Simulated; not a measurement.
# EuIn2Cd2, PBE: a self-consistent calculation at fixed positions

Program: an electronic-structure code (development build), plane waves with its own PAW datasets. The cell is a known structure type with other elements put in, then strained and with its atoms displaced. It was generated, and needn't be a real material.

## Input

Lengths are in Å, energies in eV and positions fractional. Keys for the starting density, mixing and convergence are left out.

```yaml
crystal:
  lattice:
    - [4.914645, 0.08265, -0.077585]
    - [-2.385745, 4.386231, 0.030156]
    - [-0.12742, -0.016379, 7.94328]
  atoms:
    - { symbol: Eu, position: [0.033205, 0.965431, 0.964826] }
    - { symbol: In, position: [0.686912, 0.372817, 0.225938] }
    - { symbol: In, position: [0.275829, 0.632068, 0.738356] }
    - { symbol: Cd, position: [0.676455, 0.340446, 0.644832] }
    - { symbol: Cd, position: [0.369803, 0.709716, 0.383925] }
kpoints:
  mp_grid: { grid: [4, 4, 3], shift: [0.5, 0.5, 0.5] }
magnetization:
  spin_polarized: false
scf:
  occupations: { method: fermi_dirac }
  lower_state_search: "off"
hamiltonian:
  pseudopotentials: { kind: paw }
  xc: pbe
basis:
  ecutwfc: 420
```

## Result

- Free energy: -36464.1440 eV per cell, -7292.8288 eV per atom (its zero depends on the PAW datasets)
- Energy extrapolated to zero smearing: -36463.6434 eV per cell
- Valence electrons: 83
- k-points at the start of the run: 24
- Spin: not polarised

Electrons near each atom are the smooth valence density's integral over a sphere (radii in Å: Eu 1.40, In 1.40, Cd 1.40). The spheres may overlap, only waves up to 11 Å⁻¹ are summed, and the values aren't ionic charges.

| Atom | Electrons |
|---|---|
| Eu 1 | 14.65 |
| In 2 | 11.35 |
| In 3 | 11.51 |
| Cd 4 | 18.67 |
| Cd 5 | 18.63 |

Long-wave Fourier components of the smooth valence density, as its integral over the cell times exp(-iG·r), in electrons:

| h k l | d, Å | Re | Im |
|---|---|---|---|
| 0 0 1 | 7.940 | -9.65 | 5.80 |
| 0 1 0 | 4.426 | -14.2 | 5.02 |
| 1 0 0 | 4.355 | -11.6 | -0.57 |
| 1 -1 0 | 4.236 | -15.5 | -6.58 |
| 0 0 2 | 3.970 | -9.44 | 1.36 |
| 0 1 -1 | 3.871 | 11.8 | -0.78 |
| 1 0 -1 | 3.867 | 23.4 | -6.60 |
| 0 1 1 | 3.861 | 25.0 | -3.59 |
| 1 -1 -1 | 3.778 | 16.0 | -7.40 |
| 1 0 1 | 3.772 | 21.6 | 5.52 |
| 1 -1 1 | 3.698 | 25.5 | -8.44 |
| 1 0 -2 | 2.978 | -10.3 | -6.87 |
| 0 1 -2 | 2.960 | 45.1 | -4.23 |
| 0 1 2 | 2.951 | -5.61 | 15.6 |

This state isn't known to be the ground state.
